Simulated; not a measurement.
# Na2As4In2Li4, r2SCAN: a self-consistent calculation at fixed positions

Program: an electronic-structure code (development build), plane waves with its own PAW datasets. The cell is a known structure type with other elements put in, at an estimated volume. It was generated, and needn't be a real material.

## Input

Lengths are in Å, energies in eV and positions fractional. Keys for the starting density, mixing and convergence are left out.

```yaml
crystal:
  lattice:
    - [0.0, 0.0, 5.929074]
    - [5.918584, 0.0, 0.0]
    - [2.959292, 6.681779, -2.964537]
  atoms:
    - { symbol: Na, position: [0.25, 0.0, 0.0] }
    - { symbol: Na, position: [0.75, 0.0, 0.0] }
    - { symbol: As, position: [0.60102, 0.61508, 0.20204] }
    - { symbol: As, position: [0.39898, 0.38492, 0.79796] }
    - { symbol: As, position: [0.89898, 0.81712, 0.79796] }
    - { symbol: As, position: [0.10102, 0.18288, 0.20204] }
    - { symbol: In, position: [0.75, 0.5, 0.0] }
    - { symbol: In, position: [0.25, 0.5, 0.0] }
    - { symbol: Li, position: [0.8239, 0.41513, 0.6478] }
    - { symbol: Li, position: [0.1761, 0.58487, 0.3522] }
    - { symbol: Li, position: [0.6761, 0.06293, 0.3522] }
    - { symbol: Li, position: [0.3239, 0.93707, 0.6478] }
kpoints:
  mp_grid: { grid: [4, 4, 3], shift: [0.0, 0.0, 0.0] }
magnetization:
  spin_polarized: false
scf:
  occupations: { method: fermi_dirac }
  lower_state_search: "off"
hamiltonian:
  pseudopotentials: { kind: paw }
  xc: r2scan
basis:
  ecutwfc: 500
```

## Result

- Free energy: -34480.5822 eV per cell, -2873.3819 eV per atom (its zero depends on the PAW datasets)
- Energy extrapolated to zero smearing: -34480.5821 eV per cell
- Valence electrons: 116
- k-points at the start of the run: 26
- Spin: not polarised

Electrons near each atom are the smooth valence density's integral over a sphere (radii in Å: Na 1.40, As 1.40, In 1.40, Li 1.40). The spheres may overlap, only waves up to 11 Å⁻¹ are summed, and the values aren't ionic charges.

| Atom | Electrons |
|---|---|
| Na 1 | 8.72 |
| Na 2 | 8.72 |
| As 3 | 14.50 |
| As 4 | 14.50 |
| As 5 | 14.50 |
| As 6 | 14.50 |
| In 7 | 12.13 |
| In 8 | 12.13 |
| Li 9 | 2.36 |
| Li 10 | 2.36 |
| Li 11 | 2.36 |
| Li 12 | 2.36 |

Long-wave Fourier components of the smooth valence density, as its integral over the cell times exp(-iG·r), in electrons:

| h k l | d, Å | Re | Im |
|---|---|---|---|
| 0 0 1 | 6.682 | 49.5 | 0.00 |
| 0 1 0 | 5.412 | -14.1 | 0.00 |
| 0 1 1 | 5.412 | -14.1 | 0.00 |
| 0 1 2 | 3.559 | -0.20 | 0.00 |
| 0 1 -1 | 3.559 | -0.20 | 0.00 |
| 1 1 1 | 3.549 | -36.0 | 0.00 |
| 1 1 -1 | 3.549 | 36.0 | 0.00 |
| 1 -1 0 | 3.549 | 36.0 | 0.00 |
| 1 -1 -2 | 3.549 | -36.0 | 0.00 |
| 0 0 2 | 3.341 | -7.51 | 0.00 |
| 2 0 -1 | 2.965 | 19.3 | 0.00 |
| 0 2 1 | 2.959 | -15.3 | 0.00 |
| 2 0 0 | 2.710 | -19.5 | 0.00 |
| 2 0 -2 | 2.710 | -19.5 | 0.00 |

This state isn't known to be the ground state.
